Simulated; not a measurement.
# Si8Re8La4, r2SCAN: a self-consistent calculation at fixed positions

Program: an electronic-structure code (development build), plane waves with its own PAW datasets. The cell is a slab in vacuum. It was generated, and needn't be a real material.

## Input

Lengths are in Å, energies in eV and positions fractional. Keys for the starting density, mixing and convergence are left out.

```yaml
crystal:
  lattice:
    - [4.076856, 0.0, 0.0]
    - [2.206084, -10.923109, 0.0]
    - [0.0, 0.0, 24.73532349]
  atoms:
    - { symbol: Si, position: [0.653348, 0.226461, 0.46712708] }
    - { symbol: Si, position: [0.702466, 0.145561, 0.63599046] }
    - { symbol: Si, position: [0.457789, 0.670875, 0.41897307] }
    - { symbol: Si, position: [0.479304, 0.58938, 0.58938325] }
    - { symbol: Re, position: [0.997849, 0.541398, 0.40277541] }
    - { symbol: Re, position: [0.052206, 0.467583, 0.57717534] }
    - { symbol: Re, position: [0.125668, 0.342115, 0.48131636] }
    - { symbol: Re, position: [0.161929, 0.286427, 0.64913096] }
    - { symbol: Re, position: [0.51714, 0.497405, 0.4909714] }
    - { symbol: Re, position: [0.60437, 0.414871, 0.65636188] }
    - { symbol: Re, position: [0.561258, 0.4002, 0.39213753] }
    - { symbol: Re, position: [0.638676, 0.317412, 0.56784686] }
    - { symbol: La, position: [0.169635, 0.151283, 0.37798907] }
    - { symbol: La, position: [0.281993, 0.057934, 0.54515368] }
    - { symbol: La, position: [0.851482, 0.830135, 0.34363812] }
    - { symbol: La, position: [0.911462, 0.743399, 0.50981613] }
    - { symbol: Si, position: [0.806332, 0.010283, 0.44850215] }
    - { symbol: Si, position: [0.831928, 0.921537, 0.61414509] }
    - { symbol: Si, position: [0.319753, 0.872498, 0.43673636] }
    - { symbol: Si, position: [0.404307, 0.797823, 0.60276114] }
kpoints:
  mp_grid: { grid: [5, 2, 1], shift: [0.5, 0.0, 0.0] }
magnetization:
  spin_polarized: false
scf:
  occupations: { method: fermi_dirac }
  lower_state_search: "off"
hamiltonian:
  pseudopotentials: { kind: paw }
  xc: r2scan
efield:
  axis: 3
  dipole_correction: true
basis:
  ecutwfc: 500
```

## Result

- Free energy: -117213.4686 eV per cell, -5860.6734 eV per atom (its zero depends on the PAW datasets)
- Energy extrapolated to zero smearing: -117213.2725 eV per cell
- Valence electrons: 196
- k-points at the start of the run: 6
- Spin: not polarised

Electrons near each atom are the smooth valence density's integral over a sphere (radii in Å: Si 1.40, Re 1.40, La 1.40). The spheres may overlap, only waves up to 11 Å⁻¹ are summed, and the values aren't ionic charges.

| Atom | Electrons |
|---|---|
| Si 1 | 3.87 |
| Si 2 | 3.47 |
| Si 3 | 3.75 |
| Si 4 | 3.84 |
| Re 5 | 13.67 |
| Re 6 | 13.89 |
| Re 7 | 13.83 |
| Re 8 | 13.83 |
| Re 9 | 13.74 |
| Re 10 | 13.86 |
| Re 11 | 13.58 |
| Re 12 | 13.92 |
| La 13 | 8.21 |
| La 14 | 8.23 |
| La 15 | 8.18 |
| La 16 | 8.27 |
| Si 17 | 3.49 |
| Si 18 | 3.31 |
| Si 19 | 3.58 |
| Si 20 | 3.39 |

Long-wave Fourier components of the smooth valence density, as its integral over the cell times exp(-iG·r), in electrons:

| h k l | d, Å | Re | Im |
|---|---|---|---|
| 0 0 1 | 24.735 | -159 | 8.75 |
| 0 0 2 | 12.368 | 73.1 | -8.92 |
| 0 1 0 | 10.923 | -54.8 | -40.7 |
| 0 1 1 | 9.992 | 66.9 | 22.5 |
| 0 1 -1 | 9.992 | 25.3 | 39.8 |
| 0 0 3 | 8.245 | 4.28 | 0.90 |
| 0 1 2 | 8.187 | -48.5 | -2.99 |
| 0 1 -2 | 8.187 | -1.64 | -16.2 |
| 0 1 3 | 6.581 | 11.2 | -4.08 |
| 0 1 -3 | 6.581 | -4.38 | -13.7 |
| 0 0 4 | 6.184 | -35.0 | 6.10 |
| 0 2 0 | 5.462 | 9.75 | 39.0 |
| 0 1 4 | 5.381 | 18.5 | -0.32 |
| 0 1 -4 | 5.381 | -0.52 | 27.9 |

This state isn't known to be the ground state.
